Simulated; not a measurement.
# O8Fe4Li4, PBE +U: a self-consistent calculation at fixed positions

Program: an electronic-structure code (development build), plane waves with its own PAW datasets. The cell is a known structure type with other elements put in, at an estimated volume. It was generated, and needn't be a real material.

## Input

Lengths are in Å, energies in eV and positions fractional. Keys for the starting density, mixing and convergence are left out.

```yaml
crystal:
  lattice:
    - [3.23050861, 0.0, -4.05911318]
    - [1.6152548, -6.55541524, 0.0]
    - [3.23050861, 0.0, 4.05911318]
  atoms:
    - { symbol: O, position: [0.396, 0.852, 0.678] }
    - { symbol: O, position: [0.896, 0.852, 0.178] }
    - { symbol: O, position: [0.072, 0.148, 0.854] }
    - { symbol: O, position: [0.572, 0.148, 0.354] }
    - { symbol: O, position: [0.015, 0.412, 0.279] }
    - { symbol: O, position: [0.515, 0.412, 0.779] }
    - { symbol: O, position: [0.471, 0.588, 0.235] }
    - { symbol: O, position: [0.971, 0.588, 0.735] }
    - { symbol: Fe, position: [0.214, 0.644, 0.464] }
    - { symbol: Fe, position: [0.714, 0.644, 0.964] }
    - { symbol: Fe, position: [0.286, 0.356, 0.036] }
    - { symbol: Fe, position: [0.786, 0.356, 0.536] }
    - { symbol: Li, position: [0.0325, 0.954, 0.4905] }
    - { symbol: Li, position: [0.5325, 0.954, 0.9905] }
    - { symbol: Li, position: [0.2595, 0.046, 0.2175] }
    - { symbol: Li, position: [0.7595, 0.046, 0.7175] }
kpoints:
  mp_grid: { grid: [4, 3, 4], shift: [0.5, 0.5, 0.5] }
magnetization:
  spin_polarized: true
scf:
  occupations: { method: fermi_dirac }
hamiltonian:
  pseudopotentials: { kind: paw }
  xc: pbe
  hubbard:
    projectors: all-electron-ortho-atomic
    sites: [{ species: Fe, l: d, u_eff: 5.44 }]
basis:
  ecutwfc: 420
```

## Result

- Free energy: -23269.5263 eV per cell, -1454.3454 eV per atom (its zero depends on the PAW datasets)
- Energy extrapolated to zero smearing: -23269.5262 eV per cell
- Valence electrons: 124
- k-points at the start of the run: 24 (the crystal's symmetry wasn't imposed)
- Spin: collinear
- Total spin moment of the cell: about 0.0 μB

Electrons near each atom are the smooth valence density's integral over a sphere (radii in Å: O 0.95, Fe 1.40, Li 1.40). The spheres may overlap, only waves up to 11 Å⁻¹ are summed, and the values aren't ionic charges. The spin moments are the program's own, from other spheres that don't overlap.

| Atom | Electrons | Spin moment, μB |
|---|---|---|
| O 1 | 5.64 | 0.00 |
| O 2 | 5.64 | 0.00 |
| O 3 | 5.64 | 0.00 |
| O 4 | 5.64 | 0.00 |
| O 5 | 5.64 | 0.03 |
| O 6 | 5.64 | -0.03 |
| O 7 | 5.64 | 0.03 |
| O 8 | 5.64 | -0.03 |
| Fe 9 | 15.29 | 3.88 |
| Fe 10 | 15.29 | -3.88 |
| Fe 11 | 15.29 | -3.88 |
| Fe 12 | 15.29 | 3.88 |
| Li 13 | 3.58 | -0.01 |
| Li 14 | 3.58 | 0.01 |
| Li 15 | 3.58 | 0.00 |
| Li 16 | 3.58 | 0.00 |

Long-wave Fourier components of the smooth valence density, as the integral over the cell of the density times exp(-iG·r), in electrons:

| h k l | d, Å | Re | Im |
|---|---|---|---|
| 0 1 0 | 6.555 | -31.7 | 0.00 |
| 1 1 -1 | 3.451 | -43.3 | -4.50 |
| 1 -1 -1 | 3.451 | 43.3 | 4.50 |
| 0 2 0 | 3.278 | -1.66 | 0.00 |
| 1 1 1 | 3.137 | -15.4 | 0.00 |
| 1 0 1 | 3.137 | -15.4 | 0.00 |
| 1 2 1 | 2.598 | 48.6 | 0.00 |
| 1 -1 1 | 2.598 | 48.6 | 0.00 |
| 1 -2 -1 | 2.550 | -8.93 | 7.99 |
| 1 2 -1 | 2.550 | 8.93 | -7.99 |
| 0 1 2 | 2.482 | -14.3 | -1.77 |
| 2 1 0 | 2.482 | 14.3 | -1.77 |
| 0 0 2 | 2.482 | 14.3 | 1.77 |
| 2 0 0 | 2.482 | -14.3 | 1.77 |

This state isn't known to be the ground state.
